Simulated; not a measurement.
# Al8N9, PBE: a self-consistent calculation at fixed positions

Program: an electronic-structure code (development build), plane waves with its own PAW datasets. The cell is a slab in vacuum. It was generated, and needn't be a real material.

## Input

Lengths are in Å, energies in eV and positions fractional. Keys for the starting density, mixing and convergence are left out.

```yaml
crystal:
  lattice:
    - [9.51287311, 0.0, 0.0]
    - [-4.75643655, 8.23838977, 0.0]
    - [0.0, 0.0, 12.0]
  atoms:
    - { symbol: Al, position: [0.0, 0.333333333, 0.5] }
    - { symbol: Al, position: [0.0, 0.666666667, 0.5] }
    - { symbol: Al, position: [0.333333333, 0.0, 0.5] }
    - { symbol: Al, position: [0.333333333, 0.333333333, 0.5] }
    - { symbol: Al, position: [0.333333333, 0.666666667, 0.5] }
    - { symbol: Al, position: [0.666666667, 0.0, 0.5] }
    - { symbol: Al, position: [0.666666667, 0.333333333, 0.5] }
    - { symbol: Al, position: [0.666666667, 0.666666667, 0.5] }
    - { symbol: "N", position: [0.111111111, 0.222222222, 0.5], spin: 0.6667 }
    - { symbol: "N", position: [0.111111111, 0.555555556, 0.5] }
    - { symbol: "N", position: [0.111111111, 0.888888889, 0.5], spin: 0.6667 }
    - { symbol: "N", position: [0.444444444, 0.222222222, 0.5] }
    - { symbol: "N", position: [0.444444444, 0.555555556, 0.5] }
    - { symbol: "N", position: [0.444444444, 0.888888889, 0.5] }
    - { symbol: "N", position: [0.777777778, 0.222222222, 0.5] }
    - { symbol: "N", position: [0.777777778, 0.555555556, 0.5] }
    - { symbol: "N", position: [0.777777778, 0.888888889, 0.5], spin: 0.6667 }
kpoints:
  mp_grid: { grid: [3, 3, 1], shift: [0.0, 0.0, 0.0] }
magnetization:
  spin_polarized: true
scf:
  occupations: { method: fermi_dirac, width: 0.0207 }
hamiltonian:
  pseudopotentials: { kind: paw }
  xc: pbe
basis:
  ecutwfc: 420
total_charge: -1
```

## Result

- Free energy: -7763.5884 eV per cell, -456.6817 eV per atom (its zero depends on the PAW datasets)
- Energy extrapolated to zero smearing: -7763.5882 eV per cell
- Valence electrons: 70
- k-points at the start of the run: 3
- Spin: collinear
- Total spin moment of the cell: about 2.0 μB

Electrons near each atom are the smooth valence density's integral over a sphere (radii in Å: Al 1.40, N 1.02). The spheres may overlap, only waves up to 11 Å⁻¹ are summed, and the values aren't ionic charges. The spin moments are the program's own, from other spheres that don't overlap.

| Atom | Electrons | Spin moment, μB |
|---|---|---|
| Al 1 | 3.21 | 0.00 |
| Al 2 | 3.21 | 0.00 |
| Al 3 | 3.21 | 0.00 |
| Al 4 | 3.21 | 0.00 |
| Al 5 | 3.21 | 0.00 |
| Al 6 | 3.21 | 0.00 |
| Al 7 | 3.24 | 0.00 |
| Al 8 | 3.21 | 0.00 |
| N 9 | 4.75 | 0.42 |
| N 10 | 5.06 | 0.04 |
| N 11 | 4.75 | 0.42 |
| N 12 | 5.07 | 0.00 |
| N 13 | 5.06 | 0.04 |
| N 14 | 5.06 | 0.04 |
| N 15 | 5.07 | 0.00 |
| N 16 | 5.07 | 0.00 |
| N 17 | 4.75 | 0.42 |

Long-wave Fourier components of the smooth valence density, as its integral over the cell times exp(-iG·r), in electrons:

| h k l | d, Å | Re | Im |
|---|---|---|---|
| 0 0 1 | 12.000 | -66.5 | 0.00 |
| 0 1 0 | 8.238 | -2.06 | 0.00 |
| 1 0 0 | 8.238 | -2.06 | 0.00 |
| 1 -1 0 | 8.238 | -2.06 | 0.00 |
| 0 1 1 | 6.792 | 1.93 | 0.01 |
| 0 1 -1 | 6.792 | 1.93 | 0.01 |
| 1 0 1 | 6.792 | 1.93 | -0.01 |
| 1 0 -1 | 6.792 | 1.93 | -0.01 |
| 1 -1 1 | 6.792 | 1.93 | 0.01 |
| 1 -1 -1 | 6.792 | 1.93 | 0.01 |
| 0 0 2 | 6.000 | 57.7 | 0.00 |
| 0 1 2 | 4.850 | -1.60 | -0.03 |
| 0 1 -2 | 4.850 | -1.60 | -0.03 |
| 1 0 2 | 4.850 | -1.60 | 0.03 |

This state isn't known to be the ground state.
